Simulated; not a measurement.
# Ba5Cd2Sb4O2, PBE: a self-consistent calculation at fixed positions

Program: an electronic-structure code (development build), plane waves with its own PAW datasets. The cell is strained, with displaced atoms. It was generated, and needn't be a real material.

## Input

Lengths are in Å, energies in eV and positions fractional. Keys for the starting density, mixing and convergence are left out.

```yaml
crystal:
  lattice:
    - [0.050327, 4.787212, 0.108406]
    - [8.509673, -2.305538, -0.261489]
    - [-0.09971, 2.191747, -8.82392]
  atoms:
    - { symbol: Ba, position: [0.996735, 0.352146, 0.292001] }
    - { symbol: Ba, position: [0.99895, 0.656602, 0.696494] }
    - { symbol: Ba, position: [0.319499, 0.947657, 0.353395] }
    - { symbol: Ba, position: [0.680744, 0.053614, 0.653715] }
    - { symbol: Ba, position: [0.995662, 0.988515, 0.001232] }
    - { symbol: Cd, position: [0.256773, 0.396806, 0.870165] }
    - { symbol: Cd, position: [0.742735, 0.601812, 0.11801] }
    - { symbol: Sb, position: [0.360031, 0.686807, 0.972576] }
    - { symbol: Sb, position: [0.639732, 0.27221, 0.007692] }
    - { symbol: Sb, position: [0.449654, 0.355153, 0.534505] }
    - { symbol: Sb, position: [0.650573, 0.652563, 0.417972] }
    - { symbol: O, position: [0.119354, 0.936249, 0.658566] }
    - { symbol: O, position: [0.873232, 0.053344, 0.32834] }
kpoints:
  mp_grid: { grid: [4, 2, 2], shift: [0.0, 0.0, 0.0] }
magnetization:
  spin_polarized: false
scf:
  occupations: { method: fermi_dirac }
  lower_state_search: "off"
hamiltonian:
  pseudopotentials: { kind: paw }
  xc: pbe
basis:
  ecutwfc: 420
```

## Result

- Free energy: -73340.3052 eV per cell, -5641.5619 eV per atom (its zero depends on the PAW datasets)
- Energy extrapolated to zero smearing: -73340.2836 eV per cell
- Valence electrons: 162
- k-points at the start of the run: 12
- Spin: not polarised

Electrons near each atom are the smooth valence density's integral over a sphere (radii in Å: Ba 1.40, Cd 1.40, Sb 1.40, O 0.95). The spheres may overlap, only waves up to 11 Å⁻¹ are summed, and the values aren't ionic charges.

| Atom | Electrons |
|---|---|
| Ba 1 | 7.47 |
| Ba 2 | 7.47 |
| Ba 3 | 7.43 |
| Ba 4 | 7.41 |
| Ba 5 | 7.39 |
| Cd 6 | 18.84 |
| Cd 7 | 18.88 |
| Sb 8 | 13.31 |
| Sb 9 | 13.24 |
| Sb 10 | 13.26 |
| Sb 11 | 13.27 |
| O 12 | 5.61 |
| O 13 | 5.58 |

Long-wave Fourier components of the smooth valence density, as its integral over the cell times exp(-iG·r), in electrons:

| h k l | d, Å | Re | Im |
|---|---|---|---|
| 0 0 1 | 8.872 | 16.2 | -1.45 |
| 0 1 0 | 8.536 | -28.3 | 0.45 |
| 0 1 1 | 6.185 | -8.04 | 0.50 |
| 0 1 -1 | 6.118 | -25.3 | -0.80 |
| 1 0 0 | 4.526 | -13.6 | 6.32 |
| 1 -1 0 | 4.486 | 24.1 | -5.31 |
| 1 0 1 | 4.436 | 30.5 | -3.37 |
| 0 0 2 | 4.436 | 26.6 | 6.89 |
| 1 -1 1 | 4.386 | -15.0 | 4.24 |
| 0 2 0 | 4.268 | 1.88 | -3.10 |
| 0 1 2 | 3.954 | -4.82 | -5.92 |
| 0 1 -2 | 3.918 | -20.5 | 1.47 |
| 0 2 1 | 3.862 | -27.1 | -6.86 |
| 0 2 -1 | 3.830 | 10.4 | -5.79 |

This state isn't known to be the ground state.
